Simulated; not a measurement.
# In4Na, r2SCAN: a self-consistent calculation at fixed positions

Program: an electronic-structure code (development build), plane waves with its own PAW datasets. The cell is a known structure type with other elements put in, then strained and with its atoms displaced. It was generated, and needn't be a real material.

## Input

Lengths are in Å, energies in eV and positions fractional. Keys for the starting density, mixing and convergence are left out.

```yaml
crystal:
  lattice:
    - [0.005572, 4.530375, 0.003004]
    - [4.522776, 0.005572, 0.002934]
    - [2.260287, 2.263994, -5.996988]
  atoms:
    - { symbol: In, position: [0.331625, 0.370178, 0.243769] }
    - { symbol: In, position: [0.655381, 0.662861, 0.747239] }
    - { symbol: Na, position: [0.972848, 0.00655, 0.985041] }
    - { symbol: In, position: [0.758754, 0.235955, 0.517717] }
    - { symbol: In, position: [0.320772, 0.725009, 0.514139] }
kpoints:
  mp_grid: { grid: [4, 4, 3], shift: [0.0, 0.5, 0.5] }
magnetization:
  spin_polarized: false
scf:
  occupations: { method: fermi_dirac }
  lower_state_search: "off"
hamiltonian:
  pseudopotentials: { kind: paw }
  xc: r2scan
basis:
  ecutwfc: 500
```

## Result

- Free energy: -23934.9606 eV per cell, -4786.9921 eV per atom (its zero depends on the PAW datasets)
- Energy extrapolated to zero smearing: -23934.9385 eV per cell
- Valence electrons: 61
- k-points at the start of the run: 24
- Spin: not polarised

Electrons near each atom are the smooth valence density's integral over a sphere (radii in Å: In 1.40, Na 1.40). The spheres may overlap, only waves up to 11 Å⁻¹ are summed, and the values aren't ionic charges.

| Atom | Electrons |
|---|---|
| In 1 | 11.61 |
| In 2 | 11.80 |
| Na 3 | 8.19 |
| In 4 | 11.76 |
| In 5 | 11.70 |

Long-wave Fourier components of the smooth valence density, as its integral over the cell times exp(-iG·r), in electrons:

| h k l | d, Å | Re | Im |
|---|---|---|---|
| 0 0 1 | 6.000 | -13.8 | 2.98 |
| 1 0 0 | 4.240 | -6.43 | 1.79 |
| 1 0 1 | 4.237 | -6.05 | -0.36 |
| 0 1 0 | 4.234 | -4.92 | 0.83 |
| 0 1 1 | 4.230 | -7.19 | 1.58 |
| 1 1 1 | 3.205 | 5.99 | 4.59 |
| 1 -1 0 | 3.197 | 7.79 | 9.42 |
| 1 0 -1 | 3.000 | 22.4 | 0.23 |
| 0 0 2 | 3.000 | 6.20 | -2.59 |
| 0 1 -1 | 2.998 | 18.7 | -2.40 |
| 1 0 2 | 2.997 | 11.5 | 4.23 |
| 0 1 2 | 2.994 | 14.6 | 0.60 |
| 1 1 0 | 2.829 | 15.3 | -0.65 |
| 1 1 2 | 2.825 | 25.0 | -2.56 |

This state isn't known to be the ground state.
